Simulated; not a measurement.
# K4Ag2P2, a composed functional: a self-consistent calculation at fixed positions

Program: an electronic-structure code (development build), plane waves with its own PAW datasets. The cell is a known structure type with other elements put in, at an estimated volume. It was generated, and needn't be a real material.

## Input

Lengths are in Å, energies in eV and positions fractional. Keys for the starting density, mixing and convergence are left out.

```yaml
crystal:
  lattice:
    - [4.76988, 3.993893, 0.0]
    - [4.76988, -3.993893, 0.0]
    - [0.0, 0.0, -6.06681]
  atoms:
    - { symbol: K, position: [0.683, 0.963, 0.722] }
    - { symbol: K, position: [0.317, 0.037, 0.222] }
    - { symbol: K, position: [0.963, 0.683, 0.278] }
    - { symbol: K, position: [0.037, 0.317, 0.778] }
    - { symbol: Ag, position: [0.5052, 0.5052, 0.0] }
    - { symbol: Ag, position: [0.4948, 0.4948, 0.5] }
    - { symbol: P, position: [0.2158, 0.7842, 0.75] }
    - { symbol: P, position: [0.7842, 0.2158, 0.25] }
kpoints:
  mp_grid: { grid: [3, 3, 3], shift: [0.5, 0.5, 0.5] }
magnetization:
  spin_polarized: false
scf:
  occupations: { method: fermi_dirac }
  lower_state_search: "off"
hamiltonian:
  pseudopotentials: { kind: paw }
  xc: { exchange: r2scan, correlation: pbesol }
basis:
  ecutwfc: 500
```

## Result

- Free energy: -22934.4232 eV per cell, -2866.8029 eV per atom (its zero depends on the PAW datasets)
- Energy extrapolated to zero smearing: -22934.4232 eV per cell
- Valence electrons: 84
- k-points at the start of the run: 8
- Spin: not polarised

Electrons near each atom are the smooth valence density's integral over a sphere (radii in Å: K 1.40, Ag 1.40, P 1.39). The spheres may overlap, only waves up to 11 Å⁻¹ are summed, and the values aren't ionic charges.

| Atom | Electrons |
|---|---|
| K 1 | 7.85 |
| K 2 | 7.85 |
| K 3 | 7.85 |
| K 4 | 7.85 |
| Ag 5 | 17.98 |
| Ag 6 | 17.98 |
| P 7 | 4.30 |
| P 8 | 4.30 |

Long-wave Fourier components of the smooth valence density, as the integral over the cell of the density times exp(-iG·r), in electrons:

| h k l | d, Å | Re | Im |
|---|---|---|---|
| 0 1 0 | 6.124 | -23.9 | 0.00 |
| 1 0 0 | 6.124 | -23.9 | 0.00 |
| 1 1 0 | 4.770 | 22.6 | 0.00 |
| 0 1 1 | 4.310 | 2.26 | -1.57 |
| 0 1 -1 | 4.310 | -2.26 | -1.57 |
| 1 0 1 | 4.310 | -2.26 | -1.57 |
| 1 0 -1 | 4.310 | 2.26 | -1.57 |
| 1 -1 0 | 3.994 | 19.5 | 0.00 |
| 1 1 1 | 3.750 | 0.00 | -5.21 |
| 1 1 -1 | 3.750 | 0.00 | -5.21 |
| 1 -1 1 | 3.336 | -19.4 | 0.00 |
| 1 -1 -1 | 3.336 | 19.4 | 0.00 |
| 0 2 0 | 3.062 | 24.7 | 0.00 |
| 2 0 0 | 3.062 | 24.7 | 0.00 |

This state isn't known to be the ground state.
